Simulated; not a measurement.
# AgEr, r2SCAN: a self-consistent calculation at fixed positions

Program: an electronic-structure code (development build), plane waves with its own PAW datasets. The cell is strained, with displaced atoms. It was generated, and needn't be a real material.

## Input

Lengths are in Å, energies in eV and positions fractional. Keys for the starting density, mixing and convergence are left out.

```yaml
crystal:
  lattice:
    - [3.628838, -0.010482, -0.067097]
    - [-0.010482, 3.561772, 0.043489]
    - [-0.067097, 0.043489, 3.435666]
  atoms:
    - { symbol: Ag, position: [0.009608, 0.991765, 0.021364] }
    - { symbol: Er, position: [0.490527, 0.489761, 0.487901] }
kpoints:
  mp_grid: { grid: [5, 5, 5], shift: [0.0, 0.5, 0.5] }
magnetization:
  spin_polarized: true
scf:
  occupations: { method: fermi_dirac }
hamiltonian:
  pseudopotentials: { kind: paw }
  xc: r2scan
basis:
  ecutwfc: 500
```

## Result

- Free energy: -19704.1835 eV per cell, -9852.0917 eV per atom (its zero depends on the PAW datasets)
- Energy extrapolated to zero smearing: -19704.1361 eV per cell
- Valence electrons: 41
- k-points at the start of the run: 63
- Spin: collinear
- Total spin moment of the cell: about 2.9 μB

Electrons near each atom are the smooth valence density's integral over a sphere (radii in Å: Ag 1.40, Er 1.40). The spheres may overlap, only waves up to 11 Å⁻¹ are summed, and the values aren't ionic charges. The spin moments are the program's own, from other spheres that don't overlap.

| Atom | Electrons | Spin moment, μB |
|---|---|---|
| Ag 1 | 18.22 | 0.00 |
| Er 2 | 19.85 | 2.83 |

Long-wave Fourier components of the smooth valence density, as its integral over the cell times exp(-iG·r), in electrons:

| h k l | d, Å | Re | Im |
|---|---|---|---|
| 1 0 0 | 3.627 | -1.78 | -1.83 |
| 0 1 0 | 3.561 | -1.75 | -0.29 |
| 0 0 1 | 3.433 | -1.81 | -3.05 |
| 1 -1 0 | 2.547 | 23.7 | -1.30 |
| 1 0 -1 | 2.542 | 23.7 | 0.60 |
| 1 1 0 | 2.534 | 23.6 | 1.47 |
| 0 1 1 | 2.503 | 23.2 | 0.87 |
| 1 0 1 | 2.447 | 22.6 | -0.38 |
| 0 1 -1 | 2.442 | 22.7 | 1.81 |
| 1 -1 -1 | 2.091 | -1.97 | 1.06 |
| 1 1 -1 | 2.048 | -2.05 | 0.57 |
| 1 1 1 | 2.030 | -1.87 | -3.27 |
| 1 -1 1 | 2.004 | -2.21 | -2.75 |
| 2 0 0 | 1.813 | 16.0 | 0.19 |

This state isn't known to be the ground state. An open f shell has many self-consistent states, and a run often ends in a higher one.
